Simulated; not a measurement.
# LuCr2Ru2, r2SCAN: a self-consistent calculation at fixed positions

Program: an electronic-structure code (development build), plane waves with its own PAW datasets. The cell is a known structure type with other elements put in, at an estimated volume. It was generated, and needn't be a real material.

## Input

Lengths are in Å, energies in eV and positions fractional. Keys for the starting density, mixing and convergence are left out.

```yaml
crystal:
  lattice:
    - [0.0, 3.980168, 0.0]
    - [3.980168, 0.0, 0.0]
    - [1.990084, 1.990084, -4.531378]
  atoms:
    - { symbol: Lu, position: [0.0, 0.0, 0.0] }
    - { symbol: Cr, position: [0.378, 0.378, 0.244] }
    - { symbol: Cr, position: [0.622, 0.622, 0.756] }
    - { symbol: Ru, position: [0.75, 0.25, 0.5] }
    - { symbol: Ru, position: [0.25, 0.75, 0.5] }
kpoints:
  mp_grid: { grid: [5, 5, 4], shift: [0.0, 0.0, 0.5] }
magnetization:
  spin_polarized: false
scf:
  occupations: { method: fermi_dirac, width: 0.0101 }
  lower_state_search: "off"
hamiltonian:
  pseudopotentials: { kind: paw }
  xc: r2scan
basis:
  ecutwfc: 500
```

## Result

- Free energy: -33289.5449 eV per cell, -6657.9090 eV per atom (its zero depends on the PAW datasets)
- Energy extrapolated to zero smearing: -33289.5439 eV per cell
- Valence electrons: 85
- k-points at the start of the run: 30
- Spin: not polarised

Electrons near each atom are the smooth valence density's integral over a sphere (radii in Å: Lu 1.40, Cr 1.40, Ru 1.40). The spheres may overlap, only waves up to 11 Å⁻¹ are summed, and the values aren't ionic charges.

| Atom | Electrons |
|---|---|
| Lu 1 | 23.05 |
| Cr 2 | 14.49 |
| Cr 3 | 14.49 |
| Ru 4 | 15.80 |
| Ru 5 | 15.80 |

Long-wave Fourier components of the smooth valence density, as its integral over the cell times exp(-iG·r), in electrons:

| h k l | d, Å | Re | Im |
|---|---|---|---|
| 0 0 1 | 4.531 | -3.66 | 0.00 |
| 0 1 0 | 3.644 | 3.78 | 0.00 |
| 0 1 1 | 3.644 | 3.78 | 0.00 |
| 1 0 0 | 3.644 | 3.78 | 0.00 |
| 1 0 1 | 3.644 | 3.78 | 0.00 |
| 1 1 1 | 2.814 | 16.3 | 0.00 |
| 1 -1 0 | 2.814 | 16.3 | 0.00 |
| 0 1 2 | 2.406 | 25.4 | 0.00 |
| 0 1 -1 | 2.406 | 25.4 | 0.00 |
| 1 0 2 | 2.406 | 25.4 | 0.00 |
| 1 0 -1 | 2.406 | 25.4 | 0.00 |
| 1 1 0 | 2.391 | 30.4 | 0.00 |
| 1 1 2 | 2.391 | 30.4 | 0.00 |
| 1 -1 1 | 2.391 | 30.4 | 0.00 |

This state isn't known to be the ground state.
